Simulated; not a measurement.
# Rb2Sb2Al2O7, r2SCAN: a self-consistent calculation at fixed positions

Program: an electronic-structure code (development build), plane waves with its own PAW datasets. The cell is a known structure type with other elements put in, at an estimated volume. It was generated, and needn't be a real material.

## Input

Lengths are in Å, energies in eV and positions fractional. Keys for the starting density, mixing and convergence are left out.

```yaml
crystal:
  lattice:
    - [5.814958, 0.0, 0.0]
    - [-2.907479, 5.035903, 0.0]
    - [0.0, 0.0, 8.305608]
  atoms:
    - { symbol: Rb, position: [0.33333, 0.66667, 0.58969] }
    - { symbol: Rb, position: [0.66667, 0.33333, 0.41031] }
    - { symbol: Sb, position: [0.33333, 0.66667, 0.15516] }
    - { symbol: Sb, position: [0.66667, 0.33333, 0.84484] }
    - { symbol: Al, position: [0.0, 0.0, 0.21158] }
    - { symbol: Al, position: [0.0, 0.0, 0.78842] }
    - { symbol: O, position: [0.16874, 0.83126, 0.2895] }
    - { symbol: O, position: [0.16874, 0.33748, 0.2895] }
    - { symbol: O, position: [0.66252, 0.83126, 0.2895] }
    - { symbol: O, position: [0.83126, 0.16874, 0.7105] }
    - { symbol: O, position: [0.33748, 0.16874, 0.7105] }
    - { symbol: O, position: [0.83126, 0.66252, 0.7105] }
    - { symbol: O, position: [0.0, 0.0, 0.0] }
kpoints:
  mp_grid: { grid: [4, 4, 2], shift: [0.0, 0.0, 0.5] }
magnetization:
  spin_polarized: false
scf:
  occupations: { method: fermi_dirac }
  lower_state_search: "off"
hamiltonian:
  pseudopotentials: { kind: paw }
  xc: r2scan
basis:
  ecutwfc: 500
```

## Result

- Free energy: -24626.9302 eV per cell, -1894.3792 eV per atom (its zero depends on the PAW datasets)
- Energy extrapolated to zero smearing: -24626.9302 eV per cell
- Valence electrons: 96
- k-points at the start of the run: 5
- Spin: not polarised

Electrons near each atom are the smooth valence density's integral over a sphere (radii in Å: Rb 1.40, Sb 1.40, Al 1.40, O 0.95). The spheres may overlap, only waves up to 11 Å⁻¹ are summed, and the values aren't ionic charges.

| Atom | Electrons |
|---|---|
| Rb 1 | 7.47 |
| Rb 2 | 7.47 |
| Sb 3 | 13.32 |
| Sb 4 | 13.32 |
| Al 5 | 3.89 |
| Al 6 | 3.89 |
| O 7 | 5.77 |
| O 8 | 5.77 |
| O 9 | 5.77 |
| O 10 | 5.77 |
| O 11 | 5.77 |
| O 12 | 5.77 |
| O 13 | 5.82 |

Long-wave Fourier components of the smooth valence density, as the integral over the cell of the density times exp(-iG·r), in electrons:

| h k l | d, Å | Re | Im |
|---|---|---|---|
| 0 0 1 | 8.306 | 0.24 | 0.00 |
| 0 1 0 | 5.036 | -4.68 | 0.00 |
| 1 0 0 | 5.036 | -4.68 | 0.00 |
| 1 -1 0 | 5.036 | -4.68 | 0.00 |
| 0 1 1 | 4.306 | 23.2 | 0.00 |
| 0 1 -1 | 4.306 | -15.9 | 0.00 |
| 1 0 1 | 4.306 | -15.9 | 0.00 |
| 1 0 -1 | 4.306 | 23.2 | 0.00 |
| 1 -1 1 | 4.306 | 23.2 | 0.00 |
| 1 -1 -1 | 4.306 | -15.9 | 0.00 |
| 0 0 2 | 4.153 | -27.2 | 0.00 |
| 0 1 2 | 3.204 | 19.4 | 0.00 |
| 0 1 -2 | 3.204 | -16.6 | 0.00 |
| 1 0 2 | 3.204 | -16.6 | 0.00 |

This state isn't known to be the ground state.
